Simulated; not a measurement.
# Zr2Rb4BeCl11, a composed functional: a self-consistent calculation at fixed positions

Program: an electronic-structure code (development build), plane waves with its own PAW datasets. The cell is a crystal's, with a point defect. It was generated, and needn't be a real material.

## Input

Lengths are in Å, energies in eV and positions fractional. Keys for the starting density, mixing and convergence are left out.

```yaml
crystal:
  lattice:
    - [-5.05377, 10.237392, 5.051298]
    - [4.836564, -0.021587, 4.877266]
    - [5.090698, 5.275021, -0.275721]
  atoms:
    - { symbol: Zr, position: [0.98282, 0.962751, 0.002135] }
    - { symbol: Zr, position: [0.484635, 0.512755, 0.002626] }
    - { symbol: Rb, position: [0.138086, 0.423981, 0.232511] }
    - { symbol: Rb, position: [0.625295, 0.89743, 0.20067] }
    - { symbol: Rb, position: [0.371409, 0.124603, 0.74126] }
    - { symbol: Rb, position: [0.876088, 0.665986, 0.715743] }
    - { symbol: Be, position: [0.365499, 0.645624, 0.255518] }
    - { symbol: Cl, position: [0.872739, 0.096705, 0.260925] }
    - { symbol: Cl, position: [0.106057, 0.895613, 0.217034] }
    - { symbol: Cl, position: [0.626347, 0.405051, 0.211839] }
    - { symbol: Cl, position: [0.092232, 0.847321, 0.801613] }
    - { symbol: Cl, position: [0.601537, 0.388016, 0.796294] }
    - { symbol: Cl, position: [0.374066, 0.620864, 0.765703] }
    - { symbol: Cl, position: [0.874958, 0.129411, 0.76667] }
    - { symbol: Cl, position: [0.12444, 0.345106, 0.758301] }
    - { symbol: Cl, position: [0.603833, 0.878566, 0.772631] }
    - { symbol: Cl, position: [0.369496, 0.174806, 0.210415] }
    - { symbol: Cl, position: [0.878725, 0.643608, 0.229675] }
kpoints:
  mp_grid: { grid: [2, 3, 3], shift: [0.5, 0.0, 0.0] }
magnetization:
  spin_polarized: false
scf:
  occupations: { method: methfessel_paxton, width: 0.1572 }
  lower_state_search: "off"
hamiltonian:
  pseudopotentials: { kind: paw }
  xc: { exchange: r2scan, correlation: pbesol }
basis:
  ecutwfc: 500
```

## Result

- Free energy: -33620.1027 eV per cell, -1867.7835 eV per atom (its zero depends on the PAW datasets)
- Energy extrapolated to zero smearing: -33620.1007 eV per cell
- Valence electrons: 139
- k-points at the start of the run: 9
- Spin: not polarised

Electrons near each atom are the smooth valence density's integral over a sphere (radii in Å: Zr 1.40, Rb 1.40, Be 1.31, Cl 1.28). The spheres may overlap, only waves up to 11 Å⁻¹ are summed, and the values aren't ionic charges.

| Atom | Electrons |
|---|---|
| Zr 1 | 10.51 |
| Zr 2 | 10.29 |
| Rb 3 | 7.46 |
| Rb 4 | 7.46 |
| Rb 5 | 7.46 |
| Rb 6 | 7.45 |
| Be 7 | 1.30 |
| Cl 8 | 6.29 |
| Cl 9 | 6.33 |
| Cl 10 | 6.27 |
| Cl 11 | 6.47 |
| Cl 12 | 6.39 |
| Cl 13 | 6.33 |
| Cl 14 | 6.32 |
| Cl 15 | 6.26 |
| Cl 16 | 6.30 |
| Cl 17 | 6.36 |
| Cl 18 | 6.44 |

Long-wave Fourier components of the smooth valence density, as its integral over the cell times exp(-iG·r), in electrons:

| h k l | d, Å | Re | Im |
|---|---|---|---|
| 1 0 0 | 11.782 | 3.60 | 3.03 |
| 1 0 1 | 6.385 | 0.87 | -4.29 |
| 0 0 1 | 6.149 | 30.9 | 4.37 |
| 0 1 0 | 6.022 | 2.91 | 2.27 |
| 0 1 1 | 5.971 | -1.42 | 2.23 |
| 2 0 0 | 5.891 | 23.7 | 0.32 |
| 1 -1 0 | 5.746 | 25.4 | -3.30 |
| 1 1 1 | 5.715 | 24.3 | 6.77 |
| 2 0 1 | 5.198 | 10.1 | 0.21 |
| 1 1 0 | 5.046 | 9.88 | 11.0 |
| 1 -1 -1 | 5.007 | 19.0 | -0.87 |
| 1 0 -1 | 4.835 | -6.13 | 3.74 |
| 2 -1 0 | 4.593 | -0.19 | -1.07 |
| 2 1 1 | 4.584 | 4.58 | -2.49 |

This state isn't known to be the ground state.
